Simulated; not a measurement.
# K2Cl4Zn, a composed functional: a self-consistent calculation at fixed positions

Program: an electronic-structure code (development build), plane waves with its own PAW datasets. The cell is a crystal's, with a point defect. It was generated, and needn't be a real material.

## Input

Lengths are in Å, energies in eV and positions fractional. Keys for the starting density, mixing and convergence are left out.

```yaml
crystal:
  lattice:
    - [0.017201, 4.591436, -0.059098]
    - [4.641597, 0.017201, -0.047566]
    - [2.406228, 2.399774, -7.550585]
  atoms:
    - { symbol: K, position: [0.361729, 0.340872, 0.297402] }
    - { symbol: K, position: [0.63777, 0.635415, 0.710648] }
    - { symbol: Cl, position: [0.987072, 0.508885, 0.003943] }
    - { symbol: Cl, position: [0.493611, 0.001122, 0.001893] }
    - { symbol: Cl, position: [0.016226, 0.006722, 0.988572] }
    - { symbol: Zn, position: [0.14953, 0.14935, 0.694746] }
    - { symbol: Cl, position: [0.846578, 0.848234, 0.305077] }
kpoints:
  mp_grid: { grid: [3, 2, 1], shift: [0, 0, 0] }
magnetization:
  spin_polarized: false
scf:
  occupations: { method: fermi_dirac }
hamiltonian:
  pseudopotentials: { kind: paw }
  xc: { exchange: pbesol, correlation: pbesol, exx: { coeff: 0.136 } }
total_charge: 1
basis:
  ecutwfc: 420
```

## Result

The hybrid ran on the mesh above. Its free energy and density were then corrected to a 4×4×3 mesh, by adding the change that a PBEsol run showed between the two meshes.

- Free energy: -10591.3412 eV per cell, -1513.0487 eV per atom (its zero depends on the PAW datasets)
- Valence electrons: 57
- k-points at the start of the run: 4
- Spin: not polarised

Electrons near each atom are the smooth valence density's integral over a sphere (radii in Å: K 1.40, Cl 1.28, Zn 1.40). The spheres may overlap, only waves up to 11 Å⁻¹ are summed, and the values aren't ionic charges.

| Atom | Electrons |
|---|---|
| K 1 | 7.83 |
| K 2 | 7.84 |
| Cl 3 | 6.22 |
| Cl 4 | 6.25 |
| Cl 5 | 6.41 |
| Zn 6 | 11.05 |
| Cl 7 | 6.16 |

Long-wave Fourier components of the smooth valence density, as its integral over the cell times exp(-iG·r), in electrons:

| h k l | d, Å | Re | Im |
|---|---|---|---|
| 0 0 1 | 7.494 | 8.52 | 4.71 |
| 0 1 1 | 4.459 | 5.36 | 4.05 |
| 1 0 1 | 4.421 | 5.97 | 4.21 |
| 0 1 0 | 4.408 | 5.76 | -4.35 |
| 1 0 0 | 4.358 | 5.02 | -4.07 |
| 0 0 2 | 3.747 | -7.67 | -1.96 |
| 0 1 2 | 3.435 | 1.58 | 2.12 |
| 1 0 2 | 3.424 | 1.80 | 0.84 |
| 0 1 -1 | 3.366 | 1.58 | -0.76 |
| 1 0 -1 | 3.338 | 1.26 | -1.69 |
| 1 1 1 | 3.275 | 19.5 | 0.56 |
| 1 -1 0 | 3.252 | 19.5 | -1.67 |
| 1 1 2 | 3.038 | -11.3 | 4.52 |
| 1 -1 1 | 2.987 | -10.8 | 4.54 |

This state isn't known to be the ground state.
